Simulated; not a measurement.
# SmNiSi2, PBE +U: a self-consistent calculation at fixed positions

Program: an electronic-structure code (development build), plane waves with its own PAW datasets. The cell is a crystal's, with a point defect. It was generated, and needn't be a real material.

## Input

Lengths are in Å, energies in eV and positions fractional. Keys for the starting density, mixing and convergence are left out.

```yaml
crystal:
  lattice:
    - [-0.015342, 4.082273, -0.188504]
    - [4.233981, -0.015342, -0.086587]
    - [2.213053, 2.259298, -4.822626]
  atoms:
    - { symbol: Sm, position: [0.958964, 0.000727, 0.042525], spin: 5.0 }
    - { symbol: Ni, position: [0.730855, 0.214908, 0.527471], spin: 2.0 }
    - { symbol: Si, position: [0.346583, 0.288988, 0.321705] }
    - { symbol: Si, position: [0.638524, 0.576476, 0.770662] }
kpoints:
  mp_grid: { grid: [5, 5, 4], shift: [0.5, 0.5, 0.0] }
magnetization:
  spin_polarized: true
scf:
  occupations: { method: fermi_dirac }
hamiltonian:
  pseudopotentials: { kind: paw }
  xc: pbe
  hubbard:
    sites:
      - { species: Ni, l: d, u_eff: 5.88 }
      - { species: Sm, l: f, u_eff: 2.36 }
    projectors: all-electron-ortho-atomic
basis:
  ecutwfc: 420
```

## Result

- Free energy: -15354.1437 eV per cell, -3838.5359 eV per atom (its zero depends on the PAW datasets)
- Energy extrapolated to zero smearing: -15354.0857 eV per cell
- Valence electrons: 42
- k-points at the start of the run: 51
- Spin: collinear
- Total spin moment of the cell: about 5.9 μB

Electrons near each atom are the smooth valence density's integral over a sphere (radii in Å: Sm 1.40, Ni 1.38, Si 1.40). The spheres may overlap, only waves up to 11 Å⁻¹ are summed, and the values aren't ionic charges. The spin moments are the program's own, from other spheres that don't overlap.

| Atom | Electrons | Spin moment, μB |
|---|---|---|
| Sm 1 | 13.75 | 5.53 |
| Ni 2 | 18.03 | 0.00 |
| Si 3 | 3.34 | 0.01 |
| Si 4 | 3.18 | 0.01 |

Long-wave Fourier components of the smooth valence density, as the integral over the cell of the density times exp(-iG·r), in electrons:

| h k l | d, Å | Re | Im |
|---|---|---|---|
| 0 0 1 | 4.667 | -4.92 | -0.20 |
| 0 1 1 | 3.917 | 7.12 | 12.0 |
| 1 0 1 | 3.865 | 7.47 | -14.7 |
| 0 1 0 | 3.792 | 11.8 | -15.8 |
| 1 0 0 | 3.607 | 6.08 | 17.3 |
| 1 -1 0 | 2.948 | -3.48 | 2.86 |
| 1 1 1 | 2.917 | -3.00 | -2.02 |
| 1 0 2 | 2.592 | 10.8 | 9.75 |
| 1 1 2 | 2.590 | 19.8 | -2.13 |
| 0 1 2 | 2.560 | 5.67 | -16.3 |
| 1 -1 1 | 2.537 | 19.2 | -3.38 |
| 0 1 -1 | 2.456 | 2.72 | 13.6 |
| 1 -1 -1 | 2.450 | 18.1 | 4.36 |
| 1 1 0 | 2.372 | 17.7 | 5.64 |

This state isn't known to be the ground state. An open f shell has many self-consistent states, and a run often ends in a higher one.
